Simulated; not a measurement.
# SNH, PBE: a self-consistent calculation at fixed positions

Program: an electronic-structure code (development build), plane waves with its own PAW datasets. The system is an isolated atom, molecule or cluster in a periodic box.

## Input

Lengths are in Å, energies in eV and positions fractional. Keys for the starting density, mixing and convergence are left out.

```yaml
crystal:
  lattice:
    - [11.584896, 0.0, 0.0]
    - [0.0, 11.279609, 0.0]
    - [0.0, 0.0, 10.574407]
  atoms:
    - { symbol: S, position: [0.572545348, 0.439023861, 0.468302149] }
    - { symbol: "N", position: [0.463495758, 0.482367227, 0.531697851] }
    - { symbol: H, position: [0.427454652, 0.560976139, 0.500765577] }
kpoints:
  mp_grid: { grid: [1, 1, 1], shift: [0.0, 0.0, 0.0] }
magnetization:
  spin_polarized: false
scf:
  occupations: { method: fermi_dirac }
  lower_state_search: "off"
hamiltonian:
  pseudopotentials: { kind: paw }
  xc: pbe
basis:
  ecutwfc: 420
```

## Result

- Free energy: -1299.6710 eV per cell, -433.2237 eV per atom (its zero depends on the PAW datasets)
- Energy extrapolated to zero smearing: -1299.6095 eV per cell
- Valence electrons: 12
- k-points at the start of the run: 1
- Spin: not polarised

Electrons near each atom are the smooth valence density's integral over a sphere (radii in Å: S 1.32, N 1.02, H 0.66). The spheres may overlap, only waves up to 11 Å⁻¹ are summed, and the values aren't ionic charges.

| Atom | Electrons |
|---|---|
| S 1 | 5.89 |
| N 2 | 5.21 |
| H 3 | 0.93 |

Long-wave Fourier components of the smooth valence density, as its integral over the cell times exp(-iG·r), in electrons:

| h k l | d, Å | Re | Im |
|---|---|---|---|
| 1 0 0 | 11.585 | -10.7 | 0.98 |
| 0 1 0 | 11.280 | -10.9 | -2.39 |
| 0 0 1 | 10.574 | -11.1 | -0.06 |
| 1 1 0 | 8.082 | 10.6 | 1.34 |
| 1 -1 0 | 8.082 | 8.92 | -2.79 |
| 1 0 1 | 7.810 | 10.6 | -0.88 |
| 1 0 -1 | 7.810 | 9.19 | -0.79 |
| 0 1 1 | 7.715 | 9.93 | 2.17 |
| 0 1 -1 | 7.715 | 10.4 | 2.20 |
| 1 1 1 | 6.421 | -10.3 | -1.35 |
| 1 1 -1 | 6.421 | -9.36 | -1.24 |
| 1 -1 1 | 6.421 | -9.14 | 2.77 |
| 1 -1 -1 | 6.421 | -7.46 | 2.22 |
| 2 0 0 | 5.792 | 7.45 | -1.13 |

This state isn't known to be the ground state.
